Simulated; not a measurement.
# Cu2, revPBE0: a self-consistent calculation at fixed positions

Program: an electronic-structure code (development build), plane waves with its own PAW datasets. The system is an isolated atom, molecule or cluster in a periodic box.

## Input

Lengths are in Å, energies in eV and positions fractional. Keys for the starting density, mixing and convergence are left out.

```yaml
crystal:
  lattice:
    - [10.054414, 0.0, 0.0]
    - [0.0, 12.259717, 0.0]
    - [0.0, 0.0, 11.295884]
  atoms:
    - { symbol: Cu, position: [0.524873087, 0.610124962, 0.429155932], spin: 1.0 }
    - { symbol: Cu, position: [0.475126913, 0.389875038, 0.570844068], spin: 1.0 }
kpoints:
  mp_grid: { grid: [1, 1, 1], shift: [0, 0, 0] }
magnetization:
  spin_polarized: true
scf:
  occupations: { method: fermi_dirac }
hamiltonian:
  pseudopotentials: { kind: paw }
  xc: revpbe0
basis:
  ecutwfc: 420
```

## Result

- Free energy: -13249.2304 eV per cell, -6624.6152 eV per atom (its zero depends on the PAW datasets)
- Energy extrapolated to zero smearing: -13249.2304 eV per cell
- Valence electrons: 38
- k-points at the start of the run: 1
- Spin: collinear
- Total spin moment of the cell: about 0.0 μB

Electrons near each atom are the smooth valence density's integral over a sphere (radii in Å: Cu 1.40). The spheres may overlap, only waves up to 11 Å⁻¹ are summed, and the values aren't ionic charges. The spin moments are the program's own, from other spheres that don't overlap.

| Atom | Electrons | Spin moment, μB |
|---|---|---|
| Cu 1 | 17.93 | -0.16 |
| Cu 2 | 17.93 | 0.16 |

Long-wave Fourier components of the smooth valence density, as its integral over the cell times exp(-iG·r), in electrons:

| h k l | d, Å | Re | Im |
|---|---|---|---|
| 0 1 0 | 12.260 | -28.8 | 0.00 |
| 0 0 1 | 11.296 | -33.6 | 0.00 |
| 1 0 0 | 10.054 | -36.5 | 0.00 |
| 0 1 1 | 8.307 | 35.4 | 0.00 |
| 0 1 -1 | 8.307 | 15.6 | 0.00 |
| 1 1 0 | 7.774 | 24.1 | 0.00 |
| 1 -1 0 | 7.774 | 31.2 | 0.00 |
| 1 0 1 | 7.510 | 34.6 | 0.00 |
| 1 0 -1 | 7.510 | 29.9 | 0.00 |
| 1 1 1 | 6.404 | -32.7 | 0.00 |
| 1 1 -1 | 6.404 | -9.97 | 0.00 |
| 1 -1 1 | 6.404 | -19.9 | 0.00 |
| 1 -1 -1 | 6.404 | -35.3 | 0.00 |
| 0 2 0 | 6.130 | 6.82 | 0.00 |

This state isn't known to be the ground state.
